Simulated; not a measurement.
# O4Zr2V2, r2SCAN: a self-consistent calculation at fixed positions

Program: an electronic-structure code (development build), plane waves with its own PAW datasets. The cell is a known structure type with other elements put in, at an estimated volume. It was generated, and needn't be a real material.

## Input

Lengths are in Å, energies in eV and positions fractional. Keys for the starting density, mixing and convergence are left out.

```yaml
crystal:
  lattice:
    - [3.41133072, 0.0, 0.0]
    - [0.0, 3.41133072, 0.0]
    - [0.0, 0.0, 7.078669]
  atoms:
    - { symbol: O, position: [0.75, 0.25, 0.0] }
    - { symbol: O, position: [0.25, 0.75, 0.0] }
    - { symbol: Zr, position: [0.25, 0.25, 0.6598] }
    - { symbol: Zr, position: [0.75, 0.75, 0.3402] }
    - { symbol: V, position: [0.25, 0.25, 0.0768] }
    - { symbol: V, position: [0.75, 0.75, 0.9232] }
    - { symbol: O, position: [0.25, 0.25, 0.3188] }
    - { symbol: O, position: [0.75, 0.75, 0.6812] }
kpoints:
  mp_grid: { grid: [5, 5, 3], shift: [0.0, 0.0, 0.0] }
magnetization:
  spin_polarized: false
scf:
  occupations: { method: cold, width: 0.0303 }
  lower_state_search: "off"
hamiltonian:
  pseudopotentials: { kind: paw }
  xc: r2scan
basis:
  ecutwfc: 500
```

## Result

- Free energy: -16497.2677 eV per cell, -2062.1585 eV per atom (its zero depends on the PAW datasets)
- Energy extrapolated to zero smearing: -16497.2665 eV per cell
- Valence electrons: 74
- k-points at the start of the run: 12
- Spin: not polarised

Electrons near each atom are the smooth valence density's integral over a sphere (radii in Å: O 0.95, Zr 1.40, V 1.40). The spheres may overlap, only waves up to 11 Å⁻¹ are summed, and the values aren't ionic charges.

| Atom | Electrons |
|---|---|
| O 1 | 6.18 |
| O 2 | 6.18 |
| Zr 3 | 10.17 |
| Zr 4 | 10.17 |
| V 5 | 15.35 |
| V 6 | 15.35 |
| O 7 | 5.85 |
| O 8 | 5.85 |

Long-wave Fourier components of the smooth valence density, as its integral over the cell times exp(-iG·r), in electrons:

| h k l | d, Å | Re | Im |
|---|---|---|---|
| 0 0 1 | 7.079 | 16.4 | 0.00 |
| 0 0 2 | 3.539 | 8.23 | 0.00 |
| 0 1 1 | 3.073 | -5.71 | 0.00 |
| 0 1 -1 | 3.073 | 5.71 | 0.00 |
| 1 0 1 | 3.073 | -5.71 | 0.00 |
| 1 0 -1 | 3.073 | 5.71 | 0.00 |
| 0 1 2 | 2.456 | -14.2 | 0.00 |
| 0 1 -2 | 2.456 | 14.2 | 0.00 |
| 1 0 2 | 2.456 | -14.2 | 0.00 |
| 1 0 -2 | 2.456 | 14.2 | 0.00 |
| 1 1 0 | 2.412 | -22.9 | 0.00 |
| 1 -1 0 | 2.412 | 22.9 | 0.00 |
| 0 0 3 | 2.360 | 24.4 | 0.00 |
| 1 1 1 | 2.283 | 2.68 | 0.00 |

This state isn't known to be the ground state.
